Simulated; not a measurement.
# Te6La, HSE06: a self-consistent calculation at fixed positions

Program: an electronic-structure code (development build), plane waves with its own PAW datasets. The system is an isolated atom, molecule or cluster in a periodic box.

## Input

Lengths are in Å, energies in eV and positions fractional. Keys for the starting density, mixing and convergence are left out.

```yaml
crystal:
  lattice:
    - [16.195711, 0.0, 0.0]
    - [0.0, 16.195711, 0.0]
    - [0.0, 0.0, 16.195711]
  atoms:
    - { symbol: Te, position: [0.358246752, 0.632361663, 0.450203849] }
    - { symbol: Te, position: [0.358246752, 0.367638337, 0.549796151] }
    - { symbol: Te, position: [0.5, 0.439246381, 0.311177949] }
    - { symbol: Te, position: [0.5, 0.560753619, 0.688822051] }
    - { symbol: Te, position: [0.641753248, 0.632361663, 0.450203849] }
    - { symbol: Te, position: [0.641753248, 0.367638337, 0.549796151] }
    - { symbol: La, position: [0.5, 0.5, 0.5] }
kpoints:
  mp_grid: { grid: [1, 1, 1], shift: [0, 0, 0] }
magnetization:
  spin_polarized: false
scf:
  occupations: { method: fermi_dirac }
hamiltonian:
  pseudopotentials: { kind: paw }
  xc: hse06
basis:
  ecutwfc: 420
```

## Result

- Free energy: -48152.4269 eV per cell, -6878.9181 eV per atom (its zero depends on the PAW datasets)
- Valence electrons: 107
- k-points at the start of the run: 1
- Spin: not polarised

Electrons near each atom are the smooth valence density's integral over a sphere (radii in Å: Te 1.40, La 1.40). The spheres may overlap, only waves up to 11 Å⁻¹ are summed, and the values aren't ionic charges.

| Atom | Electrons |
|---|---|
| Te 1 | 13.86 |
| Te 2 | 13.86 |
| Te 3 | 13.86 |
| Te 4 | 13.86 |
| Te 5 | 13.86 |
| Te 6 | 13.86 |
| La 7 | 8.08 |

Long-wave Fourier components of the smooth valence density, as its integral over the cell times exp(-iG·r), in electrons:

| h k l | d, Å | Re | Im |
|---|---|---|---|
| 0 0 1 | 16.196 | -81.7 | 0.00 |
| 0 1 0 | 16.196 | -81.7 | 0.00 |
| 1 0 0 | 16.196 | -81.1 | 0.00 |
| 0 1 1 | 11.452 | 63.3 | 0.00 |
| 0 1 -1 | 11.452 | 56.5 | 0.00 |
| 1 0 1 | 11.452 | 58.1 | 0.00 |
| 1 0 -1 | 11.452 | 58.1 | 0.00 |
| 1 1 0 | 11.452 | 64.3 | 0.00 |
| 1 -1 0 | 11.452 | 64.3 | 0.00 |
| 1 1 1 | 9.351 | -42.4 | 0.00 |
| 1 1 -1 | 9.351 | -45.9 | 0.00 |
| 1 -1 1 | 9.351 | -45.9 | 0.00 |
| 1 -1 -1 | 9.351 | -42.4 | 0.00 |
| 0 0 2 | 8.098 | 35.6 | 0.00 |

This state isn't known to be the ground state.
